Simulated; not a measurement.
# Cu4FeSi2S7, LDA +U: a self-consistent calculation at fixed positions

Program: an electronic-structure code (development build), plane waves with its own PAW datasets. The cell is a known structure type with other elements put in, then strained and with its atoms displaced. It was generated, and needn't be a real material.

## Input

Lengths are in Å, energies in eV and positions fractional. Keys for the starting density, mixing and convergence are left out.

```yaml
crystal:
  lattice:
    - [-0.038552, 5.240292, 0.031189]
    - [5.655332, -2.662376, 0.15241]
    - [0.970062, -0.057034, -8.113311]
  atoms:
    - { symbol: Cu, position: [0.851939, 0.282396, 0.06804], spin: 1.0 }
    - { symbol: Cu, position: [0.557686, 0.71135, 0.94273], spin: 1.0 }
    - { symbol: Cu, position: [0.409102, 0.417832, 0.363114], spin: 1.0 }
    - { symbol: Cu, position: [0.995188, 0.576944, 0.637697], spin: 1.0 }
    - { symbol: Fe, position: [0.722089, 0.000684, 0.507638], spin: -4.0 }
    - { symbol: Si, position: [0.166283, 0.853135, 0.212823] }
    - { symbol: Si, position: [0.30963, 0.150562, 0.787475] }
    - { symbol: S, position: [0.971395, 0.989968, 0.001492] }
    - { symbol: S, position: [0.524234, 0.136466, 0.286088] }
    - { symbol: S, position: [0.382117, 0.863681, 0.722359] }
    - { symbol: S, position: [0.230235, 0.575953, 0.148035] }
    - { symbol: S, position: [0.666099, 0.427402, 0.847043] }
    - { symbol: S, position: [0.819841, 0.717915, 0.417697] }
    - { symbol: S, position: [0.113489, 0.295397, 0.580411] }
kpoints:
  mp_grid: { grid: [4, 3, 3], shift: [0.0, 0.5, 0.5] }
magnetization:
  spin_polarized: true
scf:
  occupations: { method: fermi_dirac, width: 0.0474 }
hamiltonian:
  pseudopotentials: { kind: paw }
  xc: lda
  hubbard:
    projectors: all-electron-ortho-atomic
    sites:
      - { species: Cu, l: d, u_eff: 4.68 }
      - { species: Fe, l: d, u_eff: 5.05 }
basis:
  ecutwfc: 420
```

## Result

- Free energy: -37949.2018 eV per cell, -2710.6573 eV per atom (its zero depends on the PAW datasets)
- Energy extrapolated to zero smearing: -37949.2018 eV per cell
- Valence electrons: 142
- k-points at the start of the run: 19
- Spin: collinear
- Total spin moment of the cell: about -4.0 μB

Electrons near each atom are the smooth valence density's integral over a sphere (radii in Å: Cu 1.40, Fe 1.40, Si 1.40, S 1.32). The spheres may overlap, only waves up to 11 Å⁻¹ are summed, and the values aren't ionic charges. The spin moments are the program's own, from other spheres that don't overlap.

| Atom | Electrons | Spin moment, μB |
|---|---|---|
| Cu 1 | 18.91 | -0.01 |
| Cu 2 | 18.96 | -0.01 |
| Cu 3 | 18.99 | -0.03 |
| Cu 4 | 19.05 | -0.03 |
| Fe 5 | 15.65 | -3.22 |
| Si 6 | 3.99 | -0.01 |
| Si 7 | 3.94 | -0.01 |
| S 8 | 5.51 | -0.01 |
| S 9 | 5.63 | -0.03 |
| S 10 | 5.63 | -0.03 |
| S 11 | 5.71 | -0.01 |
| S 12 | 5.64 | -0.01 |
| S 13 | 5.55 | -0.04 |
| S 14 | 5.62 | -0.04 |

Long-wave Fourier components of the smooth valence density, as its integral over the cell times exp(-iG·r), in electrons:

| h k l | d, Å | Re | Im |
|---|---|---|---|
| 0 0 1 | 8.138 | -3.48 | -0.31 |
| 0 1 0 | 5.616 | -20.9 | -0.27 |
| 0 1 1 | 4.827 | -20.7 | 1.24 |
| 1 -1 0 | 4.773 | -5.87 | 21.9 |
| 1 0 0 | 4.724 | -4.91 | 19.3 |
| 0 1 -1 | 4.441 | 20.3 | 1.07 |
| 1 -1 -1 | 4.208 | -8.18 | 21.4 |
| 1 0 1 | 4.133 | -8.36 | 20.2 |
| 0 0 2 | 4.069 | 25.9 | -2.49 |
| 1 0 -1 | 4.040 | -0.55 | -2.22 |
| 1 -1 1 | 4.032 | 0.22 | -2.45 |
| 0 1 2 | 3.444 | 3.92 | 0.79 |
| 1 -1 -2 | 3.175 | 5.65 | -16.7 |
| 0 1 -2 | 3.164 | 16.3 | 2.04 |

This state isn't known to be the ground state.
